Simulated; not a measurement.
# BaF2, a composed functional: a self-consistent calculation at fixed positions

Program: an electronic-structure code (development build), plane waves with its own PAW datasets. The cell is strained, with displaced atoms. It was generated, and needn't be a real material.

## Input

Lengths are in Å, energies in eV and positions fractional. Keys for the starting density, mixing and convergence are left out.

```yaml
crystal:
  lattice:
    - [-0.021691, 3.092381, 3.009926]
    - [3.118462, -0.069842, 3.058077]
    - [3.076271, 3.098342, -0.027651]
  atoms:
    - { symbol: Ba, position: [0.015669, 0.005815, 0.980548] }
    - { symbol: F, position: [0.255631, 0.23258, 0.252668] }
    - { symbol: F, position: [0.734828, 0.754952, 0.763241] }
kpoints:
  mp_grid: { grid: [3, 3, 3], shift: [0, 0, 0] }
magnetization:
  spin_polarized: false
scf:
  occupations: { method: fermi_dirac, width: 0.0226 }
hamiltonian:
  pseudopotentials: { kind: paw }
  xc:
    exchange: pbe
    correlation: pbe
    exx: { coeff: 0.177, omega: 0.251 }
basis:
  ecutwfc: 420
```

## Result

The hybrid ran on the mesh above. Its free energy and density were then corrected to a 5×5×5 mesh, by adding the change that a PBE run showed between the two meshes.

- Free energy: -7575.5320 eV per cell, -2525.1773 eV per atom (its zero depends on the PAW datasets)
- Valence electrons: 24
- k-points at the start of the run: 14
- Spin: not polarised

Electrons near each atom are the smooth valence density's integral over a sphere (radii in Å: Ba 1.40, F 0.96). The spheres may overlap, only waves up to 11 Å⁻¹ are summed, and the values aren't ionic charges.

| Atom | Electrons |
|---|---|
| Ba 1 | 7.36 |
| F 2 | 6.73 |
| F 3 | 6.73 |

Long-wave Fourier components of the smooth valence density, as its integral over the cell times exp(-iG·r), in electrons:

| h k l | d, Å | Re | Im |
|---|---|---|---|
| 0 1 0 | 3.635 | 5.57 | -0.13 |
| 0 0 1 | 3.571 | 4.98 | 0.53 |
| 1 0 0 | 3.560 | 3.77 | -0.46 |
| 1 1 1 | 3.528 | 4.07 | -0.06 |
| 1 0 1 | 3.129 | -7.70 | 0.32 |
| 0 1 1 | 3.108 | -7.66 | 0.44 |
| 1 1 0 | 3.047 | -7.71 | -1.26 |
| 1 -1 0 | 2.228 | 10.5 | -0.18 |
| 0 1 -1 | 2.210 | 10.4 | 0.55 |
| 1 1 2 | 2.183 | 10.2 | -0.11 |
| 1 2 1 | 2.183 | 10.2 | 0.44 |
| 1 0 -1 | 2.169 | 10.1 | 0.38 |
| 2 1 1 | 2.157 | 10.1 | 0.27 |
| 1 -1 1 | 1.906 | -0.05 | 0.09 |

This state isn't known to be the ground state.
